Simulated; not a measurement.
# RuF6Si, a composed functional: a self-consistent calculation at fixed positions

Program: an electronic-structure code (development build), plane waves with its own PAW datasets. The cell is a known structure type with other elements put in, at an estimated volume. It was generated, and needn't be a real material.

## Input

Lengths are in Å, energies in eV and positions fractional. Keys for the starting density, mixing and convergence are left out.

```yaml
crystal:
  lattice:
    - [3.46434, 2.000142, 2.273992]
    - [-3.46434, 2.000142, 2.273992]
    - [0.0, -4.000274, 2.273992]
  atoms:
    - { symbol: Ru, position: [0.0, 0.0, 0.0] }
    - { symbol: F, position: [0.2369, 0.3236, 0.9315] }
    - { symbol: F, position: [0.9315, 0.2369, 0.3236] }
    - { symbol: F, position: [0.3236, 0.9315, 0.2369] }
    - { symbol: F, position: [0.7631, 0.6764, 0.0685] }
    - { symbol: F, position: [0.0685, 0.7631, 0.6764] }
    - { symbol: F, position: [0.6764, 0.0685, 0.7631] }
    - { symbol: Si, position: [0.5, 0.5001, 0.5] }
kpoints:
  mp_grid: { grid: [4, 4, 4], shift: [0.0, 0.0, 0.0] }
magnetization:
  spin_polarized: false
scf:
  occupations: { method: tetrahedron }
  lower_state_search: "off"
hamiltonian:
  pseudopotentials: { kind: paw }
  xc:
    exchange: { pbe: { weight: 1.0, kappa: 0.929, mu: 0.177 } }
    correlation: lyp
basis:
  ecutwfc: 420
```

## Result

- Free energy: -11305.7696 eV per cell, -1413.2212 eV per atom (its zero depends on the PAW datasets)
- Valence electrons: 62
- k-points at the start of the run: 36
- Spin: not polarised

Electrons near each atom are the smooth valence density's integral over a sphere (radii in Å: Ru 1.40, F 0.96, Si 1.40). The spheres may overlap, only waves up to 11 Å⁻¹ are summed, and the values aren't ionic charges.

| Atom | Electrons |
|---|---|
| Ru 1 | 17.19 |
| F 2 | 6.76 |
| F 3 | 6.76 |
| F 4 | 6.76 |
| F 5 | 6.76 |
| F 6 | 6.76 |
| F 7 | 6.76 |
| Si 8 | 2.24 |

Long-wave Fourier components of the smooth valence density, as its integral over the cell times exp(-iG·r), in electrons:

| h k l | d, Å | Re | Im |
|---|---|---|---|
| 0 1 0 | 4.506 | 17.2 | 0.00 |
| 1 0 0 | 4.506 | 17.2 | 0.00 |
| 0 0 1 | 4.505 | 17.2 | 0.00 |
| 0 1 -1 | 3.464 | 8.58 | 0.00 |
| 1 0 -1 | 3.464 | 8.58 | 0.00 |
| 1 -1 0 | 3.464 | 8.58 | 0.00 |
| 1 1 0 | 2.965 | 5.03 | 0.00 |
| 0 1 1 | 2.965 | 5.03 | 0.00 |
| 1 0 1 | 2.965 | 5.03 | 0.00 |
| 1 1 -1 | 2.746 | 17.0 | 0.00 |
| 1 -1 1 | 2.746 | 17.0 | 0.00 |
| 1 -1 -1 | 2.746 | 17.0 | 0.00 |
| 1 1 1 | 2.274 | -20.3 | 0.00 |
| 0 2 0 | 2.253 | -1.13 | 0.00 |

This state isn't known to be the ground state.
